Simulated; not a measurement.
# O4BrGdBi2Cl4, PBE: a self-consistent calculation at fixed positions

Program: an electronic-structure code (development build), plane waves with its own PAW datasets. The cell is a stack of two films. It was generated, and needn't be a real material.

## Input

Lengths are in Å, energies in eV and positions fractional. Keys for the starting density, mixing and convergence are left out.

```yaml
crystal:
  lattice:
    - [3.967554, 0.086098, -0.004952]
    - [0.436765, -9.320646, -0.055849]
    - [-0.009915, 0.047121, 8.153387]
  atoms:
    - { symbol: O, position: [0.069843, 0.957367, 0.128613] }
    - { symbol: O, position: [0.560636, 0.949745, 0.379675] }
    - { symbol: O, position: [0.075108, 0.254375, 0.121999] }
    - { symbol: O, position: [0.569174, 0.253932, 0.387698] }
    - { symbol: Br, position: [0.575056, 0.607988, 0.121578] }
    - { symbol: Gd, position: [0.561747, 0.099191, 0.132595] }
    - { symbol: Bi, position: [0.070933, 0.843009, 0.375194] }
    - { symbol: Bi, position: [0.04554, 0.383291, 0.380194] }
    - { symbol: Cl, position: [0.676297, 0.040427, 0.818528] }
    - { symbol: Cl, position: [0.395526, 0.492733, 0.936459] }
    - { symbol: Cl, position: [0.086852, 0.325935, 0.607635] }
    - { symbol: Cl, position: [0.114792, 0.697041, 0.900809] }
kpoints:
  mp_grid: { grid: [5, 2, 3], shift: [0.0, 0.0, 0.5] }
magnetization:
  spin_polarized: false
scf:
  occupations: { method: fermi_dirac }
  lower_state_search: "off"
hamiltonian:
  pseudopotentials: { kind: paw }
  xc: pbe
basis:
  ecutwfc: 420
```

## Result

- Free energy: -43483.8356 eV per cell, -3623.6530 eV per atom (its zero depends on the PAW datasets)
- Energy extrapolated to zero smearing: -43483.3944 eV per cell
- Valence electrons: 107
- k-points at the start of the run: 16
- Spin: not polarised

Electrons near each atom are the smooth valence density's integral over a sphere (radii in Å: O 0.95, Br 1.40, Gd 1.40, Bi 1.40, Cl 1.28). The spheres may overlap, only waves up to 11 Å⁻¹ are summed, and the values aren't ionic charges.

| Atom | Electrons |
|---|---|
| O 1 | 5.51 |
| O 2 | 5.57 |
| O 3 | 5.47 |
| O 4 | 5.53 |
| Br 5 | 6.37 |
| Gd 6 | 15.71 |
| Bi 7 | 12.64 |
| Bi 8 | 13.30 |
| Cl 9 | 6.13 |
| Cl 10 | 6.39 |
| Cl 11 | 6.74 |
| Cl 12 | 6.19 |

Long-wave Fourier components of the smooth valence density, as its integral over the cell times exp(-iG·r), in electrons:

| h k l | d, Å | Re | Im |
|---|---|---|---|
| 0 1 0 | 9.327 | 11.8 | -13.6 |
| 0 0 1 | 8.153 | 4.56 | -34.8 |
| 0 1 -1 | 6.175 | 11.1 | 15.0 |
| 0 1 1 | 6.103 | -1.88 | -8.59 |
| 0 2 0 | 4.664 | 3.04 | 8.75 |
| 0 0 2 | 4.077 | 3.16 | 9.93 |
| 0 2 -1 | 4.069 | 3.47 | -32.4 |
| 0 2 1 | 4.028 | 18.0 | -30.4 |
| 1 0 0 | 3.967 | 4.69 | -4.86 |
| 0 1 -2 | 3.752 | 5.36 | 8.37 |
| 0 1 2 | 3.719 | -21.7 | -7.45 |
| 1 1 0 | 3.684 | -5.56 | 16.1 |
| 1 -1 0 | 3.618 | -14.8 | 4.48 |
| 1 0 -1 | 3.570 | -12.8 | 2.28 |

This state isn't known to be the ground state.
